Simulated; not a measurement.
# Pd2Si2Nd, r2SCAN: a self-consistent calculation at fixed positions

Program: an electronic-structure code (development build), plane waves with its own PAW datasets. The cell is a known structure type with other elements put in, at an estimated volume. It was generated, and needn't be a real material.

## Input

Lengths are in Å, energies in eV and positions fractional. Keys for the starting density, mixing and convergence are left out.

```yaml
crystal:
  lattice:
    - [0.0, 4.262296, 0.0]
    - [4.262296, 0.0, 0.0]
    - [2.131148, 2.131148, -4.888766]
  atoms:
    - { symbol: Pd, position: [0.75, 0.25, 0.5] }
    - { symbol: Pd, position: [0.25, 0.75, 0.5] }
    - { symbol: Si, position: [0.369, 0.369, 0.262] }
    - { symbol: Si, position: [0.631, 0.631, 0.738] }
    - { symbol: Nd, position: [0.0, 0.0, 0.0] }
kpoints:
  mp_grid: { grid: [5, 5, 4], shift: [0.5, 0.5, 0.0] }
magnetization:
  spin_polarized: false
scf:
  occupations: { method: fermi_dirac }
  lower_state_search: standard
hamiltonian:
  pseudopotentials: { kind: paw }
  xc: r2scan
basis:
  ecutwfc: 500
```

## Result

- Free energy: -22596.6754 eV per cell, -4519.3351 eV per atom (its zero depends on the PAW datasets)
- Energy extrapolated to zero smearing: -22596.4843 eV per cell
- Valence electrons: 58
- k-points at the start of the run: 51 (the crystal's symmetry wasn't imposed)
- Spin: not polarised

Electrons near each atom are the smooth valence density's integral over a sphere (radii in Å: Pd 1.40, Si 1.40, Nd 1.40). The spheres may overlap, only waves up to 11 Å⁻¹ are summed, and the values aren't ionic charges.

| Atom | Electrons |
|---|---|
| Pd 1 | 17.63 |
| Pd 2 | 17.63 |
| Si 3 | 3.65 |
| Si 4 | 3.65 |
| Nd 5 | 11.46 |

Long-wave Fourier components of the smooth valence density, as its integral over the cell times exp(-iG·r), in electrons:

| h k l | d, Å | Re | Im |
|---|---|---|---|
| 0 0 1 | 4.889 | -20.5 | 0.00 |
| 0 1 0 | 3.907 | 5.99 | 0.00 |
| 0 1 1 | 3.907 | 5.99 | 0.00 |
| 1 0 0 | 3.907 | 5.99 | 0.00 |
| 1 0 1 | 3.907 | 5.99 | 0.00 |
| 1 1 1 | 3.014 | -14.8 | 0.00 |
| 1 -1 0 | 3.014 | -14.8 | 0.00 |
| 0 1 2 | 2.589 | 6.23 | 0.00 |
| 0 1 -1 | 2.589 | 6.23 | 0.00 |
| 1 0 2 | 2.589 | 6.23 | 0.00 |
| 1 0 -1 | 2.589 | 6.23 | 0.00 |
| 1 1 0 | 2.566 | 25.3 | 0.00 |
| 1 1 2 | 2.566 | 25.3 | 0.00 |
| 1 -1 1 | 2.566 | 25.3 | 0.00 |

This state isn't known to be the ground state.
